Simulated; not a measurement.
# Zn2N2O8, PBE: a self-consistent calculation at fixed positions

Program: an electronic-structure code (development build), plane waves with its own PAW datasets. The cell is a known structure type with other elements put in, then strained and with its atoms displaced. It was generated, and needn't be a real material.

## Input

Lengths are in Å, energies in eV and positions fractional. Keys for the starting density, mixing and convergence are left out.

```yaml
crystal:
  lattice:
    - [4.521611, -0.034189, -0.073259]
    - [-0.041672, 5.652162, 0.05486]
    - [-0.129309, 0.047645, 4.762017]
  atoms:
    - { symbol: Zn, position: [0.502739, 0.683204, 0.241078] }
    - { symbol: Zn, position: [0.511475, 0.310332, 0.740519] }
    - { symbol: "N", position: [0.010836, 0.203783, 0.245141] }
    - { symbol: "N", position: [0.993865, 0.833673, 0.756073] }
    - { symbol: O, position: [0.233521, 0.347431, 0.360559] }
    - { symbol: O, position: [0.744992, 0.34902, 0.122021] }
    - { symbol: O, position: [0.751792, 0.643937, 0.647722] }
    - { symbol: O, position: [0.253548, 0.654984, 0.893126] }
    - { symbol: O, position: [0.174515, 0.879358, 0.485725] }
    - { symbol: O, position: [0.803932, 0.896375, 0.034453] }
    - { symbol: O, position: [0.800503, 0.117114, 0.520488] }
    - { symbol: O, position: [0.204268, 0.10493, 0.976369] }
kpoints:
  mp_grid: { grid: [4, 3, 4], shift: [0.0, 0.0, 0.0] }
magnetization:
  spin_polarized: false
scf:
  occupations: { method: fermi_dirac }
  lower_state_search: "off"
hamiltonian:
  pseudopotentials: { kind: paw }
  xc: pbe
basis:
  ecutwfc: 420
```

## Result

- Free energy: -11917.6233 eV per cell, -993.1353 eV per atom (its zero depends on the PAW datasets)
- Energy extrapolated to zero smearing: -11917.4697 eV per cell
- Valence electrons: 82
- k-points at the start of the run: 26
- Spin: not polarised

Electrons near each atom are the smooth valence density's integral over a sphere (radii in Å: Zn 1.40, N 1.02, O 0.95). The spheres may overlap, only waves up to 11 Å⁻¹ are summed, and the values aren't ionic charges.

| Atom | Electrons |
|---|---|
| Zn 1 | 11.22 |
| Zn 2 | 11.20 |
| N 3 | 4.97 |
| N 4 | 4.68 |
| O 5 | 5.73 |
| O 6 | 5.55 |
| O 7 | 5.50 |
| O 8 | 5.47 |
| O 9 | 5.44 |
| O 10 | 5.42 |
| O 11 | 5.42 |
| O 12 | 5.41 |

Long-wave Fourier components of the smooth valence density, as its integral over the cell times exp(-iG·r), in electrons:

| h k l | d, Å | Re | Im |
|---|---|---|---|
| 0 1 0 | 5.651 | -0.96 | -0.59 |
| 0 0 1 | 4.759 | 1.55 | -0.34 |
| 1 0 0 | 4.518 | -4.45 | 1.06 |
| 0 1 1 | 3.675 | 1.04 | 2.33 |
| 0 1 -1 | 3.606 | -1.11 | 0.45 |
| 1 -1 0 | 3.553 | 13.6 | -0.51 |
| 1 1 0 | 3.504 | 15.0 | -0.27 |
| 1 0 -1 | 3.349 | 0.28 | -0.16 |
| 1 0 1 | 3.208 | -2.30 | -0.91 |
| 1 -1 -1 | 2.912 | -20.4 | 1.24 |
| 1 1 -1 | 2.851 | 17.5 | -2.32 |
| 0 2 0 | 2.825 | -17.4 | 0.31 |
| 1 1 1 | 2.793 | -18.4 | -0.02 |
| 1 -1 1 | 2.786 | 21.0 | 0.27 |

This state isn't known to be the ground state.
